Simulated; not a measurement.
# Cr2S2C, r2SCAN +U with spin-orbit coupling: a self-consistent calculation at fixed positions

Program: an electronic-structure code (development build), plane waves with its own PAW datasets. The cell is a known structure type with other elements put in, at an estimated volume. It was generated, and needn't be a real material.

## Input

Lengths are in Å, energies in eV and positions fractional. Keys for the starting density, mixing and convergence are left out.

```yaml
crystal:
  lattice:
    - [1.58456, 2.744532, 0.0]
    - [-1.58456, 2.744532, 0.0]
    - [0.0, -1.829688, 8.216415]
  atoms:
    - { symbol: Cr, position: [0.374, 0.374, 0.122], spin: 3, spin_axis: [0.5, 0.86602, 0.0] }
    - { symbol: Cr, position: [0.626, 0.626, 0.878], spin: 3, spin_axis: [0.5, 0.86602, 0.0] }
    - { symbol: S, position: [0.23, 0.23, 0.69] }
    - { symbol: S, position: [0.77, 0.77, 0.31] }
    - { symbol: C, position: [0.0, 0.0, 0.0] }
kpoints:
  mp_grid: { grid: [7, 7, 3], shift: [0.5, 0.5, 0.5] }
magnetization:
  noncollinear: true
  spin_orbit: true
scf:
  occupations: { method: fermi_dirac, width: 0.0868 }
hamiltonian:
  pseudopotentials: { kind: paw_fr }
  xc: r2scan
  hubbard:
    projectors: all-electron-ortho-atomic
    sites: [{ species: Cr, l: d, u_eff: 1.07 }]
basis:
  ecutwfc: 500
```

## Result

- Free energy: -8825.9786 eV per cell, -1765.1957 eV per atom (its zero depends on the PAW datasets)
- Energy extrapolated to zero smearing: -8825.9644 eV per cell
- Valence electrons: 44
- k-points at the start of the run: 74
- Spin: spinor wavefunctions
- Total spin moment of the cell: about (2.1, 3.6, 0.0) μB

Electrons near each atom are the smooth valence density's integral over a sphere (radii in Å: Cr 1.40, S 1.32, C 1.06). The spheres may overlap, only waves up to 11 Å⁻¹ are summed, and the values aren't ionic charges. The spin moments are the program's own, under a smooth weight round each atom that overlaps its neighbours', so an atom can show some of a neighbour's spin and they needn't add up to the total.

| Atom | Electrons | Spin moment (x, y, z), μB |
|---|---|---|
| Cr 1 | 13.89 | 1.16, 2.02, 0.00 |
| Cr 2 | 13.89 | 1.16, 2.02, 0.00 |
| S 3 | 5.31 | -0.10, -0.17, 0.00 |
| S 4 | 5.31 | -0.10, -0.17, 0.00 |
| C 5 | 3.97 | 0.01, 0.02, 0.00 |

Eigenvalues of the Hubbard occupation matrices (spin and orbital together):

- Cr 1 3d: 0.12 0.13 0.13 0.34 0.34 0.56 0.56 0.86 0.86 0.93
- Cr 2 3d: 0.12 0.13 0.13 0.34 0.34 0.56 0.56 0.86 0.86 0.93

Long-wave Fourier components of the smooth valence density, as its integral over the cell times exp(-iG·r), in electrons:

| h k l | d, Å | Re | Im |
|---|---|---|---|
| 0 0 1 | 8.216 | 18.6 | 0.00 |
| 0 0 2 | 4.108 | -1.74 | 0.00 |
| 0 0 3 | 2.739 | -5.73 | 0.00 |
| 0 1 0 | 2.728 | -9.63 | 0.00 |
| 1 0 0 | 2.728 | -9.63 | 0.00 |
| 1 1 -1 | 2.728 | -9.63 | 0.00 |
| 0 1 -1 | 2.679 | -2.17 | 0.00 |
| 1 0 -1 | 2.679 | -2.17 | 0.00 |
| 1 1 0 | 2.679 | -2.17 | 0.00 |
| 0 1 1 | 2.507 | -11.3 | 0.00 |
| 1 0 1 | 2.507 | -11.3 | 0.00 |
| 1 1 -2 | 2.507 | -11.3 | 0.00 |
| 0 1 -2 | 2.398 | 14.4 | 0.00 |
| 1 0 -2 | 2.398 | 14.4 | 0.00 |

This state isn't known to be the ground state.
